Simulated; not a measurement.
# Mo, a composed functional: a self-consistent calculation at fixed positions

Program: an electronic-structure code (development build), plane waves with its own PAW datasets. The system is an isolated atom, molecule or cluster in a periodic box.

## Input

Lengths are in Å, energies in eV and positions fractional. Keys for the starting density, mixing and convergence are left out.

```yaml
crystal:
  lattice:
    - [9.769378, 0.0, 0.0]
    - [0.0, 9.660616, 0.0]
    - [0.0, 0.0, 9.462356]
  atoms:
    - { symbol: Mo, position: [0.5, 0.5, 0.5], spin: 6.0 }
kpoints:
  mp_grid: { grid: [1, 1, 1], shift: [0, 0, 0] }
magnetization:
  spin_polarized: true
scf:
  occupations: { method: gaussian, width: 0.0242 }
hamiltonian:
  pseudopotentials: { kind: paw }
  xc:
    exchange: pbe
    correlation: pbe
    exx: { coeff: 0.351, omega: 0.291 }
basis:
  ecutwfc: 420
```

## Result

- Free energy: -4953.8443 eV per cell, -4953.8443 eV per atom (its zero depends on the PAW datasets)
- Valence electrons: 14
- k-points at the start of the run: 1
- Spin: collinear
- Total spin moment of the cell: about 6.0 μB

Electrons near each atom are the smooth valence density's integral over a sphere (radii in Å: Mo 1.40). The spheres may overlap, only waves up to 11 Å⁻¹ are summed, and the values aren't ionic charges. The spin moments are the program's own, from other spheres that don't overlap.

| Atom | Electrons | Spin moment, μB |
|---|---|---|
| Mo 1 | 12.27 | 5.99 |

Long-wave Fourier components of the smooth valence density, as its integral over the cell times exp(-iG·r), in electrons:

| h k l | d, Å | Re | Im |
|---|---|---|---|
| 1 0 0 | 9.769 | -13.1 | 0.00 |
| 0 1 0 | 9.661 | -13.1 | 0.00 |
| 0 0 1 | 9.462 | -13.0 | 0.00 |
| 1 1 0 | 6.869 | 12.3 | 0.00 |
| 1 -1 0 | 6.869 | 12.3 | 0.00 |
| 1 0 1 | 6.797 | 12.2 | 0.00 |
| 1 0 -1 | 6.797 | 12.2 | 0.00 |
| 0 1 1 | 6.760 | 12.2 | 0.00 |
| 0 1 -1 | 6.760 | 12.2 | 0.00 |
| 1 1 1 | 5.559 | -11.5 | 0.00 |
| 1 1 -1 | 5.559 | -11.5 | 0.00 |
| 1 -1 1 | 5.559 | -11.5 | 0.00 |
| 1 -1 -1 | 5.559 | -11.5 | 0.00 |
| 2 0 0 | 4.885 | 10.9 | 0.00 |

This state isn't known to be the ground state.
